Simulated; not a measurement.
# S6Re2YRu, LDA: a self-consistent calculation at fixed positions

Program: an electronic-structure code (development build), plane waves with its own PAW datasets. The cell is a known structure type with other elements put in, at an estimated volume. It was generated, and needn't be a real material.

## Input

Lengths are in Å, energies in eV and positions fractional. Keys for the starting density, mixing and convergence are left out.

```yaml
crystal:
  lattice:
    - [0.0, 4.406145, 4.406145]
    - [4.406145, 0.0, 4.406145]
    - [4.406145, 4.406145, 0.0]
  atoms:
    - { symbol: S, position: [0.7343, 0.2657, 0.2657] }
    - { symbol: S, position: [0.2657, 0.7343, 0.2657] }
    - { symbol: S, position: [0.2657, 0.7343, 0.7343] }
    - { symbol: S, position: [0.7343, 0.2657, 0.7343] }
    - { symbol: S, position: [0.2657, 0.2657, 0.7343] }
    - { symbol: S, position: [0.7343, 0.7343, 0.2657] }
    - { symbol: Re, position: [0.25, 0.25, 0.25] }
    - { symbol: Re, position: [0.75, 0.75, 0.75] }
    - { symbol: "Y", position: [0.0, 0.0, 0.0] }
    - { symbol: Ru, position: [0.5, 0.5, 0.5] }
kpoints:
  mp_grid: { grid: [4, 4, 4], shift: [0.0, 0.0, 0.0] }
magnetization:
  spin_polarized: true
  magnetic_field: -22.38
scf:
  occupations: { method: fermi_dirac, width: 0.1422 }
hamiltonian:
  pseudopotentials: { kind: paw }
  xc: lda
basis:
  ecutwfc: 420
```

## Result

- Free energy: -35924.2177 eV per cell, -3592.4218 eV per atom (its zero depends on the PAW datasets)
- Energy extrapolated to zero smearing: -35923.8977 eV per cell
- Valence electrons: 93
- k-points at the start of the run: 8
- Spin: collinear
- Total spin moment of the cell: about -3.8 μB

Electrons near each atom are the smooth valence density's integral over a sphere (radii in Å: S 1.32, Re 1.40, Y 1.40, Ru 1.40). The spheres may overlap, only waves up to 11 Å⁻¹ are summed, and the values aren't ionic charges. The spin moments are the program's own, from other spheres that don't overlap.

| Atom | Electrons | Spin moment, μB |
|---|---|---|
| S 1 | 5.71 | 0.03 |
| S 2 | 5.71 | 0.03 |
| S 3 | 5.71 | 0.03 |
| S 4 | 5.71 | 0.03 |
| S 5 | 5.71 | 0.03 |
| S 6 | 5.71 | 0.03 |
| Re 7 | 12.96 | -1.83 |
| Re 8 | 12.96 | -1.83 |
| Y 9 | 9.88 | -0.01 |
| Ru 10 | 17.29 | 0.08 |

Long-wave Fourier components of the smooth valence density, as its integral over the cell times exp(-iG·r), in electrons:

| h k l | d, Å | Re | Im |
|---|---|---|---|
| 0 0 1 | 5.088 | -7.58 | 0.00 |
| 0 1 0 | 5.088 | -7.58 | 0.00 |
| 1 0 0 | 5.088 | -7.58 | 0.00 |
| 1 1 1 | 5.088 | -7.58 | 0.00 |
| 0 1 1 | 4.406 | 6.26 | 0.00 |
| 1 0 1 | 4.406 | 6.26 | 0.00 |
| 1 1 0 | 4.406 | 6.26 | 0.00 |
| 0 1 -1 | 3.116 | 27.1 | 0.00 |
| 1 0 -1 | 3.116 | 27.1 | 0.00 |
| 1 1 2 | 3.116 | 27.1 | 0.00 |
| 1 2 1 | 3.116 | 27.1 | 0.00 |
| 1 -1 0 | 3.116 | 27.1 | 0.00 |
| 2 1 1 | 3.116 | 27.1 | 0.00 |
| 0 1 2 | 2.657 | -3.71 | 0.00 |

This state isn't known to be the ground state.
